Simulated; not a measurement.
# P4Ir4Ba2, r2SCAN: a self-consistent calculation at fixed positions

Program: an electronic-structure code (development build), plane waves with its own PAW datasets. The cell is strained, with displaced atoms. It was generated, and needn't be a real material.

## Input

Lengths are in Å, energies in eV and positions fractional. Keys for the starting density, mixing and convergence are left out.

```yaml
crystal:
  lattice:
    - [-1.954459, 1.94775, 6.217747]
    - [3.901212, -0.004308, -0.001066]
    - [-0.008616, 7.810628, -0.008865]
  atoms:
    - { symbol: P, position: [0.67981, 0.324266, 0.312274] }
    - { symbol: P, position: [0.702852, 0.342553, 0.813254] }
    - { symbol: P, position: [0.306803, 0.686329, 0.179468] }
    - { symbol: P, position: [0.311917, 0.629998, 0.66397] }
    - { symbol: Ir, position: [0.500906, 0.227918, 0.615267] }
    - { symbol: Ir, position: [0.506978, 0.247484, 0.118166] }
    - { symbol: Ir, position: [0.487897, 0.733964, 0.897946] }
    - { symbol: Ir, position: [0.522897, 0.779405, 0.353386] }
    - { symbol: Ba, position: [0.000849, 0.047528, 0.990215] }
    - { symbol: Ba, position: [0.990572, 0.997342, 0.505211] }
kpoints:
  mp_grid: { grid: [3, 5, 3], shift: [0.0, 0.0, 0.0] }
magnetization:
  spin_polarized: false
scf:
  occupations: { method: gaussian, width: 0.0242 }
  lower_state_search: "off"
hamiltonian:
  pseudopotentials: { kind: paw }
  xc: r2scan
basis:
  ecutwfc: 500
```

## Result

- Free energy: -62768.1064 eV per cell, -6276.8106 eV per atom (its zero depends on the PAW datasets)
- Energy extrapolated to zero smearing: -62768.1053 eV per cell
- Valence electrons: 108
- k-points at the start of the run: 23
- Spin: not polarised

Electrons near each atom are the smooth valence density's integral over a sphere (radii in Å: P 1.39, Ir 1.40, Ba 1.40). The spheres may overlap, only waves up to 11 Å⁻¹ are summed, and the values aren't ionic charges.

| Atom | Electrons |
|---|---|
| P 1 | 6.12 |
| P 2 | 5.24 |
| P 3 | 5.74 |
| P 4 | 5.24 |
| Ir 5 | 16.51 |
| Ir 6 | 16.77 |
| Ir 7 | 16.52 |
| Ir 8 | 16.79 |
| Ba 9 | 7.42 |
| Ba 10 | 7.41 |

Long-wave Fourier components of the smooth valence density, as the integral over the cell of the density times exp(-iG·r), in electrons:

| h k l | d, Å | Re | Im |
|---|---|---|---|
| 0 0 1 | 7.457 | 2.51 | -2.71 |
| 1 0 0 | 6.219 | -50.0 | 2.14 |
| 1 0 1 | 5.679 | -0.08 | 2.26 |
| 1 0 -1 | 4.201 | -4.24 | -5.09 |
| 0 0 2 | 3.728 | 5.53 | -1.15 |
| 1 0 2 | 3.724 | 1.44 | 0.29 |
| 1 -1 0 | 3.723 | 0.33 | 1.84 |
| 0 1 0 | 3.722 | 6.69 | -1.71 |
| 1 -1 1 | 3.459 | 2.32 | 4.01 |
| 0 1 1 | 3.453 | -0.70 | -0.68 |
| 2 0 1 | 3.232 | -2.37 | 0.22 |
| 0 1 -1 | 3.220 | -5.12 | 2.81 |
| 1 -1 -1 | 3.216 | -0.66 | 1.91 |
| 2 0 0 | 3.110 | 41.7 | -1.93 |

This state isn't known to be the ground state.
